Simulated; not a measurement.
# ZrCs2Cl6, PBE: a self-consistent calculation at fixed positions

Program: an electronic-structure code (development build), plane waves with its own PAW datasets. The cell is a known structure type with other elements put in, at an estimated volume. It was generated, and needn't be a real material.

## Input

Lengths are in Å, energies in eV and positions fractional. Keys for the starting density, mixing and convergence are left out.

```yaml
crystal:
  lattice:
    - [0.0, 5.078442, 5.078442]
    - [5.078442, 0.0, 5.078442]
    - [5.078442, 5.078442, 0.0]
  atoms:
    - { symbol: Zr, position: [0.0, 0.0, 0.0] }
    - { symbol: Cs, position: [0.25, 0.25, 0.25] }
    - { symbol: Cs, position: [0.75, 0.75, 0.75] }
    - { symbol: Cl, position: [0.76, 0.24, 0.24] }
    - { symbol: Cl, position: [0.24, 0.76, 0.24] }
    - { symbol: Cl, position: [0.24, 0.76, 0.76] }
    - { symbol: Cl, position: [0.76, 0.24, 0.76] }
    - { symbol: Cl, position: [0.24, 0.24, 0.76] }
    - { symbol: Cl, position: [0.76, 0.76, 0.24] }
kpoints:
  mp_grid: { grid: [3, 3, 3], shift: [0.0, 0.0, 0.0] }
magnetization:
  spin_polarized: false
scf:
  occupations: { method: methfessel_paxton, width: 0.0418 }
  lower_state_search: "off"
hamiltonian:
  pseudopotentials: { kind: paw }
  xc: pbe
basis:
  ecutwfc: 420
```

## Result

- Free energy: -22020.2280 eV per cell, -2446.6920 eV per atom (its zero depends on the PAW datasets)
- Energy extrapolated to zero smearing: -22020.2280 eV per cell
- Valence electrons: 72
- k-points at the start of the run: 4
- Spin: not polarised

Electrons near each atom are the smooth valence density's integral over a sphere (radii in Å: Zr 1.40, Cs 1.40, Cl 1.28). The spheres may overlap, only waves up to 11 Å⁻¹ are summed, and the values aren't ionic charges.

| Atom | Electrons |
|---|---|
| Zr 1 | 10.10 |
| Cs 2 | 6.70 |
| Cs 3 | 6.70 |
| Cl 4 | 6.27 |
| Cl 5 | 6.27 |
| Cl 6 | 6.27 |
| Cl 7 | 6.27 |
| Cl 8 | 6.27 |
| Cl 9 | 6.27 |

Long-wave Fourier components of the smooth valence density, as its integral over the cell times exp(-iG·r), in electrons:

| h k l | d, Å | Re | Im |
|---|---|---|---|
| 0 0 1 | 5.864 | 11.7 | 0.00 |
| 0 1 0 | 5.864 | 11.7 | 0.00 |
| 1 0 0 | 5.864 | 11.7 | 0.00 |
| 1 1 1 | 5.864 | 11.7 | 0.00 |
| 0 1 1 | 5.078 | 8.33 | 0.00 |
| 1 0 1 | 5.078 | 8.33 | 0.00 |
| 1 1 0 | 5.078 | 8.33 | 0.00 |
| 0 1 -1 | 3.591 | 6.47 | 0.00 |
| 1 0 -1 | 3.591 | 6.47 | 0.00 |
| 1 1 2 | 3.591 | 6.47 | 0.00 |
| 1 -1 0 | 3.591 | 6.47 | 0.00 |
| 1 2 1 | 3.591 | 6.47 | 0.00 |
| 2 1 1 | 3.591 | 6.47 | 0.00 |
| 0 1 2 | 3.062 | 5.45 | 0.00 |

This state isn't known to be the ground state.
